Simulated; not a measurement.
# Au2Cs2Cl6, r2SCAN: a self-consistent calculation at fixed positions

Program: an electronic-structure code (development build), plane waves with its own PAW datasets. The cell is strained, with displaced atoms. It was generated, and needn't be a real material.

## Input

Lengths are in Å, energies in eV and positions fractional. Keys for the starting density, mixing and convergence are left out.

```yaml
crystal:
  lattice:
    - [0.017902, 7.54231, -0.01494]
    - [7.496466, 0.017902, -0.025323]
    - [3.775559, 3.790948, -5.486098]
  atoms:
    - { symbol: Au, position: [0.994712, 0.997547, 0.0006] }
    - { symbol: Au, position: [0.500712, 0.498583, 0.998837] }
    - { symbol: Cs, position: [0.745226, 0.247624, 0.497658] }
    - { symbol: Cs, position: [0.25202, 0.751767, 0.501268] }
    - { symbol: Cl, position: [0.29362, 0.295064, 0.411685] }
    - { symbol: Cl, position: [0.704188, 0.713275, 0.579564] }
    - { symbol: Cl, position: [0.226722, 0.226164, 0.006578] }
    - { symbol: Cl, position: [0.226577, 0.775539, 0.001571] }
    - { symbol: Cl, position: [0.777906, 0.771457, 0.996348] }
    - { symbol: Cl, position: [0.766027, 0.22595, 0.999289] }
kpoints:
  mp_grid: { grid: [3, 3, 4], shift: [0.0, 0.0, 0.0] }
magnetization:
  spin_polarized: false
scf:
  occupations: { method: methfessel_paxton, width: 0.0218 }
  lower_state_search: "off"
hamiltonian:
  pseudopotentials: { kind: paw }
  xc: r2scan
basis:
  ecutwfc: 500
```

## Result

- Free energy: -44212.5108 eV per cell, -4421.2511 eV per atom (its zero depends on the PAW datasets)
- Energy extrapolated to zero smearing: -44212.5108 eV per cell
- Valence electrons: 98
- k-points at the start of the run: 19
- Spin: not polarised

Electrons near each atom are the smooth valence density's integral over a sphere (radii in Å: Au 1.40, Cs 1.40, Cl 1.28). The spheres may overlap, only waves up to 11 Å⁻¹ are summed, and the values aren't ionic charges.

| Atom | Electrons |
|---|---|
| Au 1 | 17.75 |
| Au 2 | 17.88 |
| Cs 3 | 6.67 |
| Cs 4 | 6.67 |
| Cl 5 | 6.29 |
| Cl 6 | 6.27 |
| Cl 7 | 6.16 |
| Cl 8 | 6.19 |
| Cl 9 | 6.20 |
| Cl 10 | 6.19 |

Long-wave Fourier components of the smooth valence density, as the integral over the cell of the density times exp(-iG·r), in electrons:

| h k l | d, Å | Re | Im |
|---|---|---|---|
| 1 0 1 | 6.220 | 0.36 | 0.32 |
| 0 1 1 | 6.202 | -0.34 | -0.11 |
| 1 0 0 | 6.197 | -0.29 | 0.60 |
| 0 1 0 | 6.163 | 0.61 | 0.19 |
| 0 0 1 | 5.466 | 32.9 | -0.39 |
| 1 1 1 | 5.330 | 31.6 | 1.18 |
| 1 -1 0 | 5.304 | 31.6 | -0.19 |
| 1 1 2 | 3.830 | 28.6 | 1.05 |
| 1 -1 -1 | 3.810 | 28.8 | -0.39 |
| 1 -1 1 | 3.803 | 28.5 | -0.79 |
| 1 1 0 | 3.801 | 28.7 | 1.20 |
| 2 0 1 | 3.771 | 27.6 | 1.33 |
| 0 2 1 | 3.748 | 27.6 | 0.60 |
| 1 0 2 | 3.286 | 6.75 | 0.53 |

This state isn't known to be the ground state.
